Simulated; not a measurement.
# AmSb, r2SCAN +U with spin-orbit coupling: a self-consistent calculation at fixed positions

Program: an electronic-structure code (development build), plane waves with its own PAW datasets. The cell matches entry 1008975 of the Crystallography Open Database, at 1.037 times its volume per atom.

## Input

Lengths are in Å, energies in eV and positions fractional. Keys for the starting density, mixing and convergence are left out.

```yaml
crystal:
  lattice:
    - [0.0, 3.158054, 3.158054]
    - [3.158054, 0.0, 3.158054]
    - [3.158054, 3.158054, 0.0]
  atoms:
    - { symbol: Am, position: [0.0, 0.0, 0.0], spin: 6, spin_axis: [0.30405, 0.49434, 0.81436] }
    - { symbol: Sb, position: [0.5, 0.5, 0.5] }
kpoints:
  mp_grid: { grid: [5, 5, 5], shift: [0.0, 0.0, 0.0] }
magnetization:
  noncollinear: true
  spin_orbit: true
scf:
  occupations: { method: fermi_dirac }
hamiltonian:
  pseudopotentials: { kind: paw_fr }
  xc: r2scan
  hubbard:
    projectors: all-electron-ortho-atomic
    sites: [{ species: Am, l: f, u_eff: 6.45 }]
basis:
  ecutwfc: 500
```

## Result

- Free energy: -22084.1356 eV per cell, -11042.0678 eV per atom (its zero depends on the PAW datasets)
- Energy extrapolated to zero smearing: -22084.1283 eV per cell
- Valence electrons: 32
- k-points at the start of the run: 63
- Spin: spinor wavefunctions
- Total spin moment of the cell: about (1.8, 2.9, 4.8) μB

Electrons near each atom are the smooth valence density's integral over a sphere (radii in Å: Am 1.40, Sb 1.40). The spheres may overlap, only waves up to 11 Å⁻¹ are summed, and the values aren't ionic charges. The spin moments are the program's own, under a smooth weight round each atom that overlaps its neighbours', so an atom can show some of a neighbour's spin and they needn't add up to the total.

| Atom | Electrons | Spin moment (x, y, z), μB |
|---|---|---|
| Am 1 | 14.17 | 1.57, 2.56, 4.22 |
| Sb 2 | 13.35 | -0.02, -0.04, -0.06 |

Eigenvalues of the Hubbard occupation matrices (spin and orbital together):

- Am 1 5f: 0.00 0.00 0.00 0.00 0.01 0.01 0.01 0.02 1.00 1.00 1.00 1.00 1.00 1.00

Long-wave Fourier components of the smooth valence density, as the integral over the cell of the density times exp(-iG·r), in electrons:

| h k l | d, Å | Re | Im |
|---|---|---|---|
| 0 0 1 | 3.647 | -0.08 | 0.00 |
| 0 1 0 | 3.647 | -0.09 | 0.00 |
| 1 0 0 | 3.647 | -0.09 | 0.00 |
| 1 1 1 | 3.647 | -0.12 | 0.00 |
| 0 1 1 | 3.158 | 18.3 | 0.00 |
| 1 0 1 | 3.158 | 18.3 | 0.00 |
| 1 1 0 | 3.158 | 18.3 | 0.00 |
| 0 1 -1 | 2.233 | 12.3 | 0.00 |
| 1 0 -1 | 2.233 | 12.3 | 0.00 |
| 1 1 2 | 2.233 | 12.3 | 0.00 |
| 1 -1 0 | 2.233 | 12.3 | 0.00 |
| 1 2 1 | 2.233 | 12.3 | 0.00 |
| 2 1 1 | 2.233 | 12.2 | 0.00 |
| 0 1 2 | 1.904 | -1.17 | 0.00 |

A later search on this cell and these settings reached a lower state, so the state above isn't the ground state. An open f shell has many self-consistent states, and a run often ends in a higher one.
